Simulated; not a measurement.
# Ir5Y, r2SCANh: a self-consistent calculation at fixed positions

Program: an electronic-structure code (development build), plane waves with its own PAW datasets. The cell is a known structure type with other elements put in, then strained and with its atoms displaced. It was generated, and needn't be a real material.

## Input

Lengths are in Å, energies in eV and positions fractional. Keys for the starting density, mixing and convergence are left out.

```yaml
crystal:
  lattice:
    - [5.154054, -0.080141, 0.149718]
    - [-2.646431, 4.514915, -0.081648]
    - [0.122677, -0.006423, 4.108713]
  atoms:
    - { symbol: Ir, position: [0.339215, 0.669624, 0.036095] }
    - { symbol: Ir, position: [0.67904, 0.334231, 0.010157] }
    - { symbol: "Y", position: [0.016496, 0.016308, 0.991792] }
    - { symbol: Ir, position: [0.514922, 0.99497, 0.49507] }
    - { symbol: Ir, position: [0.499827, 0.479357, 0.520927] }
    - { symbol: Ir, position: [0.025427, 0.526306, 0.504403] }
kpoints:
  mp_grid: { grid: [3, 2, 3], shift: [0, 0, 0] }
magnetization:
  spin_polarized: false
scf:
  occupations: { method: fermi_dirac }
hamiltonian:
  pseudopotentials: { kind: paw }
  xc: r2scanh
basis:
  ecutwfc: 500
```

## Result

The hybrid ran on the mesh above. Its free energy and density were then corrected to a 4×4×5 mesh, by adding the change that an r2SCAN run showed between the two meshes.

- Free energy: -63595.7856 eV per cell, -10599.2976 eV per atom (its zero depends on the PAW datasets)
- Valence electrons: 96
- k-points at the start of the run: 10
- Spin: not polarised

Electrons near each atom are the smooth valence density's integral over a sphere (radii in Å: Ir 1.40, Y 1.40). The spheres may overlap, only waves up to 11 Å⁻¹ are summed, and the values aren't ionic charges.

| Atom | Electrons |
|---|---|
| Ir 1 | 16.65 |
| Ir 2 | 16.52 |
| Y 3 | 8.90 |
| Ir 4 | 16.61 |
| Ir 5 | 16.49 |
| Ir 6 | 16.68 |

Long-wave Fourier components of the smooth valence density, as its integral over the cell times exp(-iG·r), in electrons:

| h k l | d, Å | Re | Im |
|---|---|---|---|
| 1 -1 0 | 4.521 | -19.6 | 0.51 |
| 0 1 0 | 4.473 | -18.5 | 0.24 |
| 1 0 0 | 4.402 | -18.5 | -0.91 |
| 0 0 1 | 4.103 | -5.68 | -1.66 |
| 1 -1 1 | 3.121 | 6.90 | 3.53 |
| 1 0 1 | 3.078 | 4.58 | 1.97 |
| 0 1 -1 | 3.026 | 3.52 | -1.15 |
| 0 1 1 | 3.021 | 6.71 | -1.51 |
| 1 -1 -1 | 2.962 | 3.18 | -2.70 |
| 1 0 -1 | 2.930 | 6.68 | -0.14 |
| 1 -2 0 | 2.615 | 13.0 | 4.90 |
| 2 -1 0 | 2.573 | 12.3 | -1.55 |
| 1 1 0 | 2.546 | 12.5 | 2.25 |
| 2 -2 0 | 2.261 | 17.6 | -2.92 |

This state isn't known to be the ground state.
